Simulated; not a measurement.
# WSr2O6V, PBE +U: a self-consistent calculation at fixed positions

Program: an electronic-structure code (development build), plane waves with its own PAW datasets. The cell is a known structure type with other elements put in, at an estimated volume. It was generated, and needn't be a real material.

## Input

Lengths are in Å, energies in eV and positions fractional. Keys for the starting density, mixing and convergence are left out.

```yaml
crystal:
  lattice:
    - [0.0, 3.961631, 3.961631]
    - [3.961631, 0.0, 3.961631]
    - [3.961631, 3.961631, 0.0]
  atoms:
    - { symbol: W, position: [0.0, 0.0, 0.0] }
    - { symbol: Sr, position: [0.25, 0.25, 0.25] }
    - { symbol: Sr, position: [0.75, 0.75, 0.75] }
    - { symbol: O, position: [0.75, 0.25, 0.25] }
    - { symbol: O, position: [0.25, 0.75, 0.25] }
    - { symbol: O, position: [0.25, 0.75, 0.75] }
    - { symbol: O, position: [0.75, 0.25, 0.75] }
    - { symbol: O, position: [0.25, 0.25, 0.75] }
    - { symbol: O, position: [0.75, 0.75, 0.25] }
    - { symbol: V, position: [0.5, 0.5, 0.5] }
kpoints:
  mp_grid: { grid: [4, 4, 4], shift: [0.0, 0.0, 0.0] }
magnetization:
  spin_polarized: false
scf:
  occupations: { method: cold, width: 0.0366 }
  lower_state_search: "off"
hamiltonian:
  pseudopotentials: { kind: paw }
  xc: pbe
  hubbard:
    projectors: all-electron-ortho-atomic
    sites:
      - { species: V, l: d, u_eff: 4.37 }
      - { species: W, l: d, u_eff: 3.09 }
basis:
  ecutwfc: 420
```

## Result

- Free energy: -23792.9221 eV per cell, -2379.2922 eV per atom (its zero depends on the PAW datasets)
- Energy extrapolated to zero smearing: -23792.9215 eV per cell
- Valence electrons: 83
- k-points at the start of the run: 8
- Spin: not polarised

Electrons near each atom are the smooth valence density's integral over a sphere (radii in Å: W 1.40, Sr 1.40, O 0.95, V 1.40). The spheres may overlap, only waves up to 11 Å⁻¹ are summed, and the values aren't ionic charges.

| Atom | Electrons |
|---|---|
| W 1 | 13.16 |
| Sr 2 | 8.03 |
| Sr 3 | 8.03 |
| O 4 | 5.75 |
| O 5 | 5.75 |
| O 6 | 5.75 |
| O 7 | 5.75 |
| O 8 | 5.75 |
| O 9 | 5.75 |
| V 10 | 13.00 |

Eigenvalues of the Hubbard occupation matrices (for one spin):

- W 1 5d: 0.35 0.35 0.46 0.46 0.46
- V 10 3d: 0.22 0.22 0.43 0.43 0.43

Long-wave Fourier components of the smooth valence density, as its integral over the cell times exp(-iG·r), in electrons:

| h k l | d, Å | Re | Im |
|---|---|---|---|
| 0 0 1 | 4.574 | -0.22 | 0.00 |
| 0 1 0 | 4.574 | -0.22 | 0.00 |
| 1 0 0 | 4.574 | -0.22 | 0.00 |
| 1 1 1 | 4.574 | -0.22 | 0.00 |
| 0 1 1 | 3.962 | 17.0 | 0.00 |
| 1 0 1 | 3.962 | 17.0 | 0.00 |
| 1 1 0 | 3.962 | 17.0 | 0.00 |
| 0 1 -1 | 2.801 | 14.3 | 0.00 |
| 1 0 -1 | 2.801 | 14.3 | 0.00 |
| 1 1 2 | 2.801 | 14.3 | 0.00 |
| 1 2 1 | 2.801 | 14.3 | 0.00 |
| 1 -1 0 | 2.801 | 14.3 | 0.00 |
| 2 1 1 | 2.801 | 14.3 | 0.00 |
| 0 1 2 | 2.389 | -1.49 | 0.00 |

A later search on this cell and these settings reached a lower state, so the state above isn't the ground state.
